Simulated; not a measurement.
# H2O4HoCl, PBE +U: a self-consistent calculation at fixed positions

Program: an electronic-structure code (development build), plane waves with its own PAW datasets. The cell is a known structure type with other elements put in, then strained and with its atoms displaced. It was generated, and needn't be a real material.

## Input

Lengths are in Å, energies in eV and positions fractional. Keys for the starting density, mixing and convergence are left out.

```yaml
crystal:
  lattice:
    - [3.312223, 0.002203, 0.004548]
    - [0.002203, 3.298915, 0.005188]
    - [0.010756, 0.01227, 7.776131]
  atoms:
    - { symbol: H, position: [0.510096, 0.521905, 0.714815] }
    - { symbol: H, position: [0.47563, 0.431352, 0.263047] }
    - { symbol: O, position: [0.500763, 0.023134, 0.835736] }
    - { symbol: O, position: [0.961493, 0.517178, 0.852913] }
    - { symbol: O, position: [0.460899, 0.982286, 0.146491] }
    - { symbol: O, position: [0.000373, 0.47161, 0.155632] }
    - { symbol: Ho, position: [0.004444, 0.002608, 0.998819] }
    - { symbol: Cl, position: [0.981033, 0.9836, 0.499387] }
kpoints:
  mp_grid: { grid: [5, 6, 3], shift: [0.5, 0.0, 0.5] }
magnetization:
  spin_polarized: true
  magnetic_field: 14.34
scf:
  occupations: { method: fermi_dirac, width: 0.0134 }
hamiltonian:
  pseudopotentials: { kind: paw }
  xc: pbe
  hubbard:
    projectors: all-electron-ortho-atomic
    sites: [{ species: Ho, l: f, u_eff: 3.32 }]
basis:
  ecutwfc: 420
```

## Result

- Free energy: -14687.1269 eV per cell, -1835.8909 eV per atom (its zero depends on the PAW datasets)
- Energy extrapolated to zero smearing: -14687.1263 eV per cell
- Valence electrons: 54
- k-points at the start of the run: 46
- Spin: collinear
- Total spin moment of the cell: about 7.9 μB

Electrons near each atom are the smooth valence density's integral over a sphere (radii in Å: H 0.66, O 0.95, Ho 1.40, Cl 1.28). The spheres may overlap, only waves up to 11 Å⁻¹ are summed, and the values aren't ionic charges. The spin moments are the program's own, from other spheres that don't overlap.

| Atom | Electrons | Spin moment, μB |
|---|---|---|
| H 1 | 0.30 | -0.05 |
| H 2 | 0.32 | -0.04 |
| O 3 | 5.55 | 0.70 |
| O 4 | 5.62 | 0.71 |
| O 5 | 5.66 | 0.56 |
| O 6 | 5.59 | 0.67 |
| Ho 7 | 20.33 | 4.22 |
| Cl 8 | 5.94 | 0.58 |

Eigenvalues of the Hubbard occupation matrices (spin up; spin down):

- Ho 7 4f: 0.99 1.00 1.00 1.00 1.00 1.00 1.00; 0.03 0.04 0.04 0.08 0.71 0.94 0.94

Long-wave Fourier components of the smooth valence density, as its integral over the cell times exp(-iG·r), in electrons:

| h k l | d, Å | Re | Im |
|---|---|---|---|
| 0 0 1 | 7.776 | 25.7 | 0.28 |
| 0 0 2 | 3.888 | 12.1 | -0.14 |
| 1 0 0 | 3.312 | 17.3 | 0.03 |
| 0 1 0 | 3.299 | 17.4 | -0.45 |
| 1 0 1 | 3.050 | 8.52 | -1.32 |
| 1 0 -1 | 3.044 | 12.2 | -0.30 |
| 0 1 1 | 3.040 | 9.68 | -0.37 |
| 0 1 -1 | 3.034 | 10.3 | -1.17 |
| 0 0 3 | 2.592 | -5.53 | -0.38 |
| 1 0 2 | 2.525 | 13.5 | 0.57 |
| 0 1 2 | 2.519 | 14.4 | 0.21 |
| 1 0 -2 | 2.518 | 17.0 | -0.53 |
| 0 1 -2 | 2.512 | 14.6 | 0.70 |
| 1 1 0 | 2.339 | -0.61 | -1.74 |

This state isn't known to be the ground state. An open f shell has many self-consistent states, and a run often ends in a higher one.
